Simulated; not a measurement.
# Co6W2, r2SCAN: a self-consistent calculation at fixed positions

Program: an electronic-structure code (development build), plane waves with its own PAW datasets. The cell is disordered. It was generated, and needn't be a real material.

## Input

Lengths are in Å, energies in eV and positions fractional. Keys for the starting density, mixing and convergence are left out.

```yaml
crystal:
  lattice:
    - [4.557559, 0.347893, -1.000798]
    - [-0.317406, 4.328029, -0.244575]
    - [-0.092413, -0.073474, 5.179171]
  atoms:
    - { symbol: Co, position: [0.500496, 0.442981, 0.077991] }
    - { symbol: Co, position: [0.995878, 0.730418, 0.768863] }
    - { symbol: Co, position: [0.442153, 0.947959, 0.127633] }
    - { symbol: Co, position: [0.525433, 0.609771, 0.574024] }
    - { symbol: Co, position: [0.258314, 0.221214, 0.664377] }
    - { symbol: Co, position: [0.784076, 0.217916, 0.435389] }
    - { symbol: W, position: [0.042586, 0.757345, 0.308781] }
    - { symbol: W, position: [0.96763, 0.235303, 0.00364] }
kpoints:
  mp_grid: { grid: [4, 4, 4], shift: [0.5, 0.5, 0.5] }
magnetization:
  spin_polarized: false
scf:
  occupations: { method: fermi_dirac }
  lower_state_search: "off"
hamiltonian:
  pseudopotentials: { kind: paw }
  xc: r2scan
basis:
  ecutwfc: 500
```

## Result

- Free energy: -51577.6930 eV per cell, -6447.2116 eV per atom (its zero depends on the PAW datasets)
- Energy extrapolated to zero smearing: -51577.4682 eV per cell
- Valence electrons: 130
- k-points at the start of the run: 32
- Spin: not polarised

Electrons near each atom are the smooth valence density's integral over a sphere (radii in Å: Co 1.39, W 1.40). The spheres may overlap, only waves up to 11 Å⁻¹ are summed, and the values aren't ionic charges.

| Atom | Electrons |
|---|---|
| Co 1 | 17.32 |
| Co 2 | 17.12 |
| Co 3 | 17.27 |
| Co 4 | 16.93 |
| Co 5 | 17.01 |
| Co 6 | 17.29 |
| W 7 | 12.62 |
| W 8 | 12.73 |

Long-wave Fourier components of the smooth valence density, as its integral over the cell times exp(-iG·r), in electrons:

| h k l | d, Å | Re | Im |
|---|---|---|---|
| 0 0 1 | 5.027 | -2.53 | 0.39 |
| 1 0 0 | 4.551 | -5.86 | -3.47 |
| 0 1 0 | 4.336 | -5.93 | -5.29 |
| 1 0 -1 | 3.847 | -14.3 | -21.5 |
| 0 1 -1 | 3.399 | 6.19 | 9.14 |
| 0 1 1 | 3.179 | 0.92 | -7.91 |
| 1 -1 0 | 3.141 | 7.30 | -9.02 |
| 1 1 0 | 3.138 | 13.5 | -2.53 |
| 1 0 1 | 3.041 | 5.38 | 5.47 |
| 1 1 -1 | 2.953 | -3.60 | 14.3 |
| 1 -1 -1 | 2.808 | -9.25 | -28.0 |
| 1 -1 1 | 2.540 | 1.66 | 16.0 |
| 0 0 2 | 2.514 | 5.58 | -25.4 |
| 1 0 -2 | 2.454 | -0.66 | -20.8 |

This state isn't known to be the ground state.
